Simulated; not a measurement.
# Ni3Pb3S6SnNbRh, r2SCAN: a self-consistent calculation at fixed positions

Program: an electronic-structure code (development build), plane waves with its own PAW datasets. The cell is a stack of two films. It was generated, and needn't be a real material.

## Input

Lengths are in Å, energies in eV and positions fractional. Keys for the starting density, mixing and convergence are left out.

```yaml
crystal:
  lattice:
    - [4.130263, -0.016117, -0.044207]
    - [2.079088, -3.549546, 0.002196]
    - [-0.227131, -0.144159, 21.386714]
  atoms:
    - { symbol: Ni, position: [0.647506, 0.857546, 0.61527] }
    - { symbol: Ni, position: [0.958278, 0.213105, 0.362049] }
    - { symbol: Ni, position: [0.28835, 0.555396, 0.096232] }
    - { symbol: Pb, position: [0.635472, 0.867262, 0.224328] }
    - { symbol: Pb, position: [0.947132, 0.197186, 0.746764] }
    - { symbol: Pb, position: [0.295255, 0.571817, 0.490879] }
    - { symbol: S, position: [0.651062, 0.866991, 0.038329] }
    - { symbol: S, position: [0.607406, 0.888082, 0.418719] }
    - { symbol: S, position: [0.962749, 0.220652, 0.564268] }
    - { symbol: S, position: [0.320255, 0.531516, 0.678127] }
    - { symbol: S, position: [0.951433, 0.219983, 0.157323] }
    - { symbol: S, position: [0.302318, 0.530049, 0.304786] }
    - { symbol: Sn, position: [0.834497, 0.605922, 0.889516] }
    - { symbol: Nb, position: [0.512561, 0.259147, 0.840839] }
    - { symbol: Rh, position: [0.186824, 0.94398, 0.930764] }
kpoints:
  mp_grid: { grid: [5, 5, 1], shift: [0.5, 0.0, 0.5] }
magnetization:
  spin_polarized: false
scf:
  occupations: { method: fermi_dirac, width: 0.0137 }
  lower_state_search: "off"
hamiltonian:
  pseudopotentials: { kind: paw }
  xc: r2scan
basis:
  ecutwfc: 500
```

## Result

- Free energy: -75747.7129 eV per cell, -5049.8475 eV per atom (its zero depends on the PAW datasets)
- Energy extrapolated to zero smearing: -75747.7090 eV per cell
- Valence electrons: 176
- k-points at the start of the run: 13
- Spin: not polarised

Electrons near each atom are the smooth valence density's integral over a sphere (radii in Å: Ni 1.38, Pb 1.40, S 1.32, Sn 1.40, Nb 1.40, Rh 1.40). The spheres may overlap, only waves up to 11 Å⁻¹ are summed, and the values aren't ionic charges.

| Atom | Electrons |
|---|---|
| Ni 1 | 17.14 |
| Ni 2 | 17.07 |
| Ni 3 | 17.01 |
| Pb 4 | 11.92 |
| Pb 5 | 12.10 |
| Pb 6 | 11.93 |
| S 7 | 5.04 |
| S 8 | 5.27 |
| S 9 | 5.30 |
| S 10 | 5.22 |
| S 11 | 5.27 |
| S 12 | 5.21 |
| Sn 13 | 12.88 |
| Nb 14 | 11.50 |
| Rh 15 | 16.29 |

Long-wave Fourier components of the smooth valence density, as its integral over the cell times exp(-iG·r), in electrons:

| h k l | d, Å | Re | Im |
|---|---|---|---|
| 0 0 1 | 21.381 | 4.55 | 6.98 |
| 0 0 2 | 10.691 | 2.60 | 9.10 |
| 0 0 3 | 7.127 | -3.85 | 9.69 |
| 0 0 4 | 5.345 | -35.7 | -0.30 |
| 0 0 5 | 4.276 | -13.8 | 3.92 |
| 1 1 0 | 3.580 | 3.58 | -5.13 |
| 0 0 6 | 3.564 | -22.1 | -4.59 |
| 1 0 0 | 3.555 | 2.76 | 0.25 |
| 0 1 0 | 3.541 | 2.79 | 5.28 |
| 1 1 -1 | 3.538 | 2.61 | 9.99 |
| 1 1 1 | 3.524 | 7.78 | -0.45 |
| 1 0 -1 | 3.521 | 8.45 | -11.9 |
| 0 1 1 | 3.501 | -4.36 | 13.9 |
| 1 0 1 | 3.493 | -9.18 | -16.3 |

This state isn't known to be the ground state.
